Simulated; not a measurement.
# Ni2YSi2, r2SCAN: a self-consistent calculation at fixed positions

Program: an electronic-structure code (development build), plane waves with its own PAW datasets. The cell is a known structure type with other elements put in, then strained and with its atoms displaced. It was generated, and needn't be a real material.

## Input

Lengths are in Å, energies in eV and positions fractional. Keys for the starting density, mixing and convergence are left out.

```yaml
crystal:
  lattice:
    - [-0.007653, 3.794251, -0.002189]
    - [3.781387, -0.007653, -1.8e-05]
    - [1.886891, 1.896248, -5.093271]
  atoms:
    - { symbol: Ni, position: [0.742494, 0.24061, 0.500092] }
    - { symbol: Ni, position: [0.250141, 0.749494, 0.512637] }
    - { symbol: "Y", position: [0.988418, 0.973091, 0.006567] }
    - { symbol: Si, position: [0.376668, 0.375699, 0.249911] }
    - { symbol: Si, position: [0.654604, 0.659756, 0.73534] }
kpoints:
  mp_grid: { grid: [5, 5, 4], shift: [0.0, 0.0, 0.5] }
magnetization:
  spin_polarized: false
scf:
  occupations: { method: fermi_dirac }
  lower_state_search: "off"
hamiltonian:
  pseudopotentials: { kind: paw }
  xc: r2scan
basis:
  ecutwfc: 500
```

## Result

- Free energy: -16832.3207 eV per cell, -3366.4641 eV per atom (its zero depends on the PAW datasets)
- Energy extrapolated to zero smearing: -16832.2548 eV per cell
- Valence electrons: 55
- k-points at the start of the run: 50
- Spin: not polarised

Electrons near each atom are the smooth valence density's integral over a sphere (radii in Å: Ni 1.38, Y 1.40, Si 1.40). The spheres may overlap, only waves up to 11 Å⁻¹ are summed, and the values aren't ionic charges.

| Atom | Electrons |
|---|---|
| Ni 1 | 18.21 |
| Ni 2 | 18.20 |
| Y 3 | 8.99 |
| Si 4 | 3.77 |
| Si 5 | 4.01 |

Long-wave Fourier components of the smooth valence density, as its integral over the cell times exp(-iG·r), in electrons:

| h k l | d, Å | Re | Im |
|---|---|---|---|
| 0 0 1 | 5.092 | -24.5 | 0.95 |
| 1 0 1 | 3.557 | 5.73 | 0.31 |
| 1 0 0 | 3.554 | 3.47 | 0.66 |
| 0 1 1 | 3.545 | 1.78 | 1.01 |
| 0 1 0 | 3.545 | 4.98 | 1.34 |
| 1 -1 0 | 2.684 | -19.8 | -0.20 |
| 1 1 1 | 2.673 | -19.8 | 0.25 |
| 0 0 2 | 2.546 | 27.7 | -2.49 |
| 1 0 2 | 2.531 | 2.47 | 0.10 |
| 1 0 -1 | 2.529 | 4.69 | 0.31 |
| 0 1 2 | 2.526 | 7.64 | 0.21 |
| 0 1 -1 | 2.526 | 5.31 | 0.74 |
| 1 -1 1 | 2.375 | 27.5 | -1.67 |
| 1 -1 -1 | 2.373 | 27.6 | 0.56 |

This state isn't known to be the ground state.
